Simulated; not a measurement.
# SiN, B3LYP: a self-consistent calculation at fixed positions

Program: an electronic-structure code (development build), plane waves with its own PAW datasets. The system is an isolated atom, molecule or cluster in a periodic box.

## Input

Lengths are in Å, energies in eV and positions fractional. Keys for the starting density, mixing and convergence are left out.

```yaml
crystal:
  lattice:
    - [8.998361, 0.0, 0.0]
    - [0.0, 8.998361, 0.0]
    - [0.0, 0.0, 8.998361]
  atoms:
    - { symbol: Si, position: [0.5, 0.5, 0.398268924], spin: 1.0 }
    - { symbol: "N", position: [0.5, 0.5, 0.601731076], spin: 1.0 }
kpoints:
  mp_grid: { grid: [1, 1, 1], shift: [0, 0, 0] }
magnetization:
  spin_polarized: true
scf:
  occupations: { method: gaussian, width: 0.158 }
hamiltonian:
  pseudopotentials: { kind: paw }
  xc: b3lyp
basis:
  ecutwfc: 420
total_charge: -1
```

## Result

- Free energy: -1024.6813 eV per cell, -512.3406 eV per atom (its zero depends on the PAW datasets)
- Valence electrons: 10
- k-points at the start of the run: 1
- Spin: collinear, with every site's spin moment under 0.01 μB

Electrons near each atom are the smooth valence density's integral over a sphere (radii in Å: Si 1.40, N 1.02). The spheres may overlap, only waves up to 11 Å⁻¹ are summed, and the values aren't ionic charges.

| Atom | Electrons |
|---|---|
| Si 1 | 3.22 |
| N 2 | 4.49 |

Long-wave Fourier components of the smooth valence density, as its integral over the cell times exp(-iG·r), in electrons:

| h k l | d, Å | Re | Im |
|---|---|---|---|
| 0 0 1 | 8.998 | -7.06 | 1.07 |
| 0 1 0 | 8.998 | -8.91 | 0.00 |
| 1 0 0 | 8.998 | -8.91 | 0.00 |
| 0 1 1 | 6.363 | 6.35 | -1.18 |
| 0 1 -1 | 6.363 | 6.35 | 1.18 |
| 1 0 1 | 6.363 | 6.35 | -1.18 |
| 1 0 -1 | 6.363 | 6.35 | 1.18 |
| 1 1 0 | 6.363 | 8.01 | 0.00 |
| 1 -1 0 | 6.363 | 8.01 | 0.00 |
| 1 1 1 | 5.195 | -5.74 | 1.26 |
| 1 1 -1 | 5.195 | -5.74 | -1.26 |
| 1 -1 1 | 5.195 | -5.74 | 1.26 |
| 1 -1 -1 | 5.195 | -5.74 | -1.26 |
| 0 0 2 | 4.499 | 1.79 | -2.24 |

This state isn't known to be the ground state.
